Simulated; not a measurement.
# H2Al2Sr, PBE: a self-consistent calculation at fixed positions

Program: an electronic-structure code (development build), plane waves with its own PAW datasets. The cell is strained, with displaced atoms. It was generated, and needn't be a real material.

## Input

Lengths are in Å, energies in eV and positions fractional. Keys for the starting density, mixing and convergence are left out.

```yaml
crystal:
  lattice:
    - [2.246547, 3.888416, -0.003642]
    - [-2.239997, 3.884635, -0.009798]
    - [0.006423, -0.008096, 4.677518]
  atoms:
    - { symbol: H, position: [0.352959, 0.294188, 0.111482] }
    - { symbol: H, position: [0.637876, 0.738603, 0.869399] }
    - { symbol: Al, position: [0.33351, 0.310298, 0.452291] }
    - { symbol: Al, position: [0.676599, 0.660659, 0.544483] }
    - { symbol: Sr, position: [0.016791, 0.984698, 0.975168] }
kpoints:
  mp_grid: { grid: [5, 5, 4], shift: [0.0, 0.5, 0.5] }
magnetization:
  spin_polarized: false
scf:
  occupations: { method: fermi_dirac }
  lower_state_search: "off"
hamiltonian:
  pseudopotentials: { kind: paw }
  xc: pbe
basis:
  ecutwfc: 420
```

## Result

- Free energy: -4652.1500 eV per cell, -930.4300 eV per atom (its zero depends on the PAW datasets)
- Energy extrapolated to zero smearing: -4652.1451 eV per cell
- Valence electrons: 18
- k-points at the start of the run: 50
- Spin: not polarised

Electrons near each atom are the smooth valence density's integral over a sphere (radii in Å: H 0.66, Al 1.40, Sr 1.40). The spheres may overlap, only waves up to 11 Å⁻¹ are summed, and the values aren't ionic charges.

| Atom | Electrons |
|---|---|
| H 1 | 0.70 |
| H 2 | 0.72 |
| Al 3 | 2.31 |
| Al 4 | 2.36 |
| Sr 5 | 8.03 |

Long-wave Fourier components of the smooth valence density, as its integral over the cell times exp(-iG·r), in electrons:

| h k l | d, Å | Re | Im |
|---|---|---|---|
| 0 0 1 | 4.678 | 4.92 | 1.13 |
| 1 0 0 | 3.889 | 3.80 | -0.63 |
| 1 1 0 | 3.886 | 3.55 | -0.05 |
| 0 1 0 | 3.883 | 4.64 | 0.53 |
| 1 1 -1 | 2.994 | 3.38 | -0.55 |
| 0 1 -1 | 2.994 | 6.10 | -0.33 |
| 1 0 1 | 2.991 | 3.30 | 0.10 |
| 1 0 -1 | 2.989 | 5.30 | -1.22 |
| 1 1 1 | 2.984 | 5.39 | 0.73 |
| 0 1 1 | 2.982 | 3.39 | 1.20 |
| 0 0 2 | 2.339 | 3.30 | 0.98 |
| 2 1 0 | 2.245 | 3.97 | -0.39 |
| 1 -1 0 | 2.243 | 3.79 | -0.43 |
| 1 2 0 | 2.242 | 3.83 | 0.06 |

This state isn't known to be the ground state.
